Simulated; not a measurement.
# YKSb2, revPBE: a self-consistent calculation at fixed positions

Program: an electronic-structure code (development build), plane waves with its own PAW datasets. The cell is a known structure type with other elements put in, at an estimated volume. It was generated, and needn't be a real material.

## Input

Lengths are in Å, energies in eV and positions fractional. Keys for the starting density, mixing and convergence are left out.

```yaml
crystal:
  lattice:
    - [4.228075, 0.0, 0.0]
    - [-2.114038, 3.661623, 0.0]
    - [0.0, -2.441079, 7.66919]
  atoms:
    - { symbol: "Y", position: [0.5, 0.0, 0.5] }
    - { symbol: K, position: [0.0, 0.0, 0.0] }
    - { symbol: Sb, position: [0.23444, 0.46888, 0.70332] }
    - { symbol: Sb, position: [0.76556, 0.53112, 0.29668] }
kpoints:
  mp_grid: { grid: [5, 5, 3], shift: [0.0, 0.0, 0.5] }
magnetization:
  spin_polarized: false
scf:
  occupations: { method: fermi_dirac }
  lower_state_search: "off"
hamiltonian:
  pseudopotentials: { kind: paw }
  xc: revpbe
basis:
  ecutwfc: 420
```

## Result

- Free energy: -18376.9896 eV per cell, -4594.2474 eV per atom (its zero depends on the PAW datasets)
- Energy extrapolated to zero smearing: -18376.9504 eV per cell
- Valence electrons: 50
- k-points at the start of the run: 24
- Spin: not polarised

Electrons near each atom are the smooth valence density's integral over a sphere (radii in Å: Y 1.40, K 1.40, Sb 1.40). The spheres may overlap, only waves up to 11 Å⁻¹ are summed, and the values aren't ionic charges.

| Atom | Electrons |
|---|---|
| Y 1 | 9.10 |
| K 2 | 7.91 |
| Sb 3 | 13.25 |
| Sb 4 | 13.25 |

Long-wave Fourier components of the smooth valence density, as its integral over the cell times exp(-iG·r), in electrons:

| h k l | d, Å | Re | Im |
|---|---|---|---|
| 0 0 1 | 7.669 | -9.51 | 0.00 |
| 0 0 2 | 3.835 | -5.04 | 0.00 |
| 0 1 -1 | 3.616 | 1.50 | 0.00 |
| 1 0 0 | 3.616 | 1.50 | 0.00 |
| 1 -1 0 | 3.616 | 1.50 | 0.00 |
| 0 1 0 | 3.489 | -7.73 | 0.00 |
| 1 0 -1 | 3.489 | -7.73 | 0.00 |
| 1 -1 1 | 3.489 | -7.73 | 0.00 |
| 1 -1 -1 | 3.089 | 27.4 | 0.00 |
| 0 1 -2 | 3.089 | 27.4 | 0.00 |
| 1 0 1 | 3.089 | 27.4 | 0.00 |
| 0 1 1 | 2.865 | 7.90 | 0.00 |
| 1 0 -2 | 2.865 | 7.90 | 0.00 |
| 1 -1 2 | 2.865 | 7.90 | 0.00 |

This state isn't known to be the ground state.
